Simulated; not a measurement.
# CoLiRb2Br6, PBE: a self-consistent calculation at fixed positions

Program: an electronic-structure code (development build), plane waves with its own PAW datasets. The cell is a known structure type with other elements put in, at an estimated volume. It was generated, and needn't be a real material.

## Input

Lengths are in Å, energies in eV and positions fractional. Keys for the starting density, mixing and convergence are left out.

```yaml
crystal:
  lattice:
    - [0.0, 5.09542789, 5.09542789]
    - [5.09542789, 0.0, 5.09542789]
    - [5.09542789, 5.09542789, 0.0]
  atoms:
    - { symbol: Co, position: [0.0, 0.0, 0.0], spin: 4.0 }
    - { symbol: Li, position: [0.5, 0.5, 0.5] }
    - { symbol: Rb, position: [0.25, 0.25, 0.25] }
    - { symbol: Rb, position: [0.75, 0.75, 0.75] }
    - { symbol: Br, position: [0.757093227, 0.242906773, 0.242906773] }
    - { symbol: Br, position: [0.242906773, 0.757093227, 0.757093227] }
    - { symbol: Br, position: [0.242906773, 0.757093227, 0.242906773] }
    - { symbol: Br, position: [0.757093227, 0.242906773, 0.757093227] }
    - { symbol: Br, position: [0.242906773, 0.242906773, 0.757093227] }
    - { symbol: Br, position: [0.757093227, 0.757093227, 0.242906773] }
kpoints:
  mp_grid: { grid: [3, 3, 3], shift: [0.0, 0.0, 0.0] }
magnetization:
  spin_polarized: true
scf:
  occupations: { method: fermi_dirac }
hamiltonian:
  pseudopotentials: { kind: paw }
  xc: pbe
basis:
  ecutwfc: 420
```

## Result

- Free energy: -28575.4717 eV per cell, -2857.5472 eV per atom (its zero depends on the PAW datasets)
- Energy extrapolated to zero smearing: -28575.4476 eV per cell
- Valence electrons: 80
- k-points at the start of the run: 14 (the crystal's symmetry wasn't imposed)
- Spin: collinear, with every site's spin moment under 0.01 μB

Electrons near each atom are the smooth valence density's integral over a sphere (radii in Å: Co 1.39, Li 1.40, Rb 1.40, Br 1.40). The spheres may overlap, only waves up to 11 Å⁻¹ are summed, and the values aren't ionic charges.

| Atom | Electrons |
|---|---|
| Co 1 | 16.47 |
| Li 2 | 2.67 |
| Rb 3 | 7.46 |
| Rb 4 | 7.46 |
| Br 5 | 6.10 |
| Br 6 | 6.10 |
| Br 7 | 6.10 |
| Br 8 | 6.10 |
| Br 9 | 6.10 |
| Br 10 | 6.10 |

Long-wave Fourier components of the smooth valence density, as its integral over the cell times exp(-iG·r), in electrons:

| h k l | d, Å | Re | Im |
|---|---|---|---|
| 0 0 1 | 5.884 | 14.5 | 0.00 |
| 0 1 0 | 5.884 | 14.5 | 0.00 |
| 1 0 0 | 5.884 | 14.5 | 0.00 |
| 1 1 1 | 5.884 | 14.5 | 0.00 |
| 0 1 1 | 5.095 | 14.5 | 0.00 |
| 1 0 1 | 5.095 | 14.5 | 0.00 |
| 1 1 0 | 5.095 | 14.5 | 0.00 |
| 1 2 1 | 3.603 | 18.0 | 0.00 |
| 2 1 1 | 3.603 | 18.0 | 0.00 |
| 0 1 -1 | 3.603 | 18.0 | 0.00 |
| 1 0 -1 | 3.603 | 18.0 | 0.00 |
| 1 1 2 | 3.603 | 18.0 | 0.00 |
| 1 -1 0 | 3.603 | 18.0 | 0.00 |
| 0 1 2 | 3.073 | 10.6 | 0.00 |

This state isn't known to be the ground state.
